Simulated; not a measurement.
# Ti3S6La, a composed functional: a self-consistent calculation at fixed positions

Program: an electronic-structure code (development build), plane waves with its own PAW datasets. The cell is a known structure type with other elements put in, at an estimated volume. It was generated, and needn't be a real material.

## Input

Lengths are in Å, energies in eV and positions fractional. Keys for the starting density, mixing and convergence are left out.

```yaml
crystal:
  lattice:
    - [6.106741, 0.0, 0.0]
    - [-3.05337, 5.288593, 0.0]
    - [-3.05337, 1.762864, 5.878257]
  atoms:
    - { symbol: Ti, position: [0.337, 0.663, 0.011] }
    - { symbol: Ti, position: [0.663, 0.337, 0.989] }
    - { symbol: S, position: [0.583, 0.76, 0.741] }
    - { symbol: S, position: [0.24, 0.082, 0.741] }
    - { symbol: S, position: [0.918, 0.417, 0.741] }
    - { symbol: S, position: [0.417, 0.24, 0.259] }
    - { symbol: S, position: [0.76, 0.918, 0.259] }
    - { symbol: S, position: [0.082, 0.583, 0.259] }
    - { symbol: Ti, position: [0.0, 0.0, 0.0] }
    - { symbol: La, position: [0.5, 0.5, 0.5] }
kpoints:
  mp_grid: { grid: [4, 4, 3], shift: [0.5, 0.5, 0.5] }
magnetization:
  spin_polarized: false
scf:
  occupations: { method: cold, width: 0.0542 }
  lower_state_search: "off"
hamiltonian:
  pseudopotentials: { kind: paw }
  xc:
    exchange: { pbe: { weight: 1.0, kappa: 0.67, mu: 0.27 } }
    correlation: pbe
basis:
  ecutwfc: 420
```

## Result

- Free energy: -19299.7980 eV per cell, -1929.9798 eV per atom (its zero depends on the PAW datasets)
- Energy extrapolated to zero smearing: -19299.7979 eV per cell
- Valence electrons: 83
- k-points at the start of the run: 24
- Spin: not polarised

Electrons near each atom are the smooth valence density's integral over a sphere (radii in Å: Ti 1.40, S 1.32, La 1.40). The spheres may overlap, only waves up to 11 Å⁻¹ are summed, and the values aren't ionic charges.

| Atom | Electrons |
|---|---|
| Ti 1 | 10.88 |
| Ti 2 | 10.88 |
| S 3 | 5.49 |
| S 4 | 5.49 |
| S 5 | 5.49 |
| S 6 | 5.49 |
| S 7 | 5.49 |
| S 8 | 5.49 |
| Ti 9 | 10.84 |
| La 10 | 8.90 |

Long-wave Fourier components of the smooth valence density, as its integral over the cell times exp(-iG·r), in electrons:

| h k l | d, Å | Re | Im |
|---|---|---|---|
| 0 0 1 | 5.878 | 20.7 | 0.00 |
| 0 1 0 | 5.066 | -7.31 | 0.00 |
| 1 0 0 | 5.066 | -7.31 | 0.00 |
| 1 -1 -1 | 5.066 | -7.31 | 0.00 |
| 0 1 1 | 4.535 | 7.51 | 0.00 |
| 1 0 -1 | 4.535 | 7.51 | 0.00 |
| 1 -1 0 | 4.535 | 7.51 | 0.00 |
| 0 1 -1 | 3.386 | 3.63 | 0.00 |
| 1 0 1 | 3.386 | 3.63 | 0.00 |
| 1 -1 -2 | 3.386 | 3.62 | 0.00 |
| 1 1 0 | 3.053 | 18.2 | 0.00 |
| 1 -2 -1 | 3.053 | 18.2 | 0.00 |
| 2 -1 -1 | 3.053 | 18.2 | 0.00 |
| 0 0 2 | 2.939 | 9.64 | 0.00 |

This state isn't known to be the ground state.
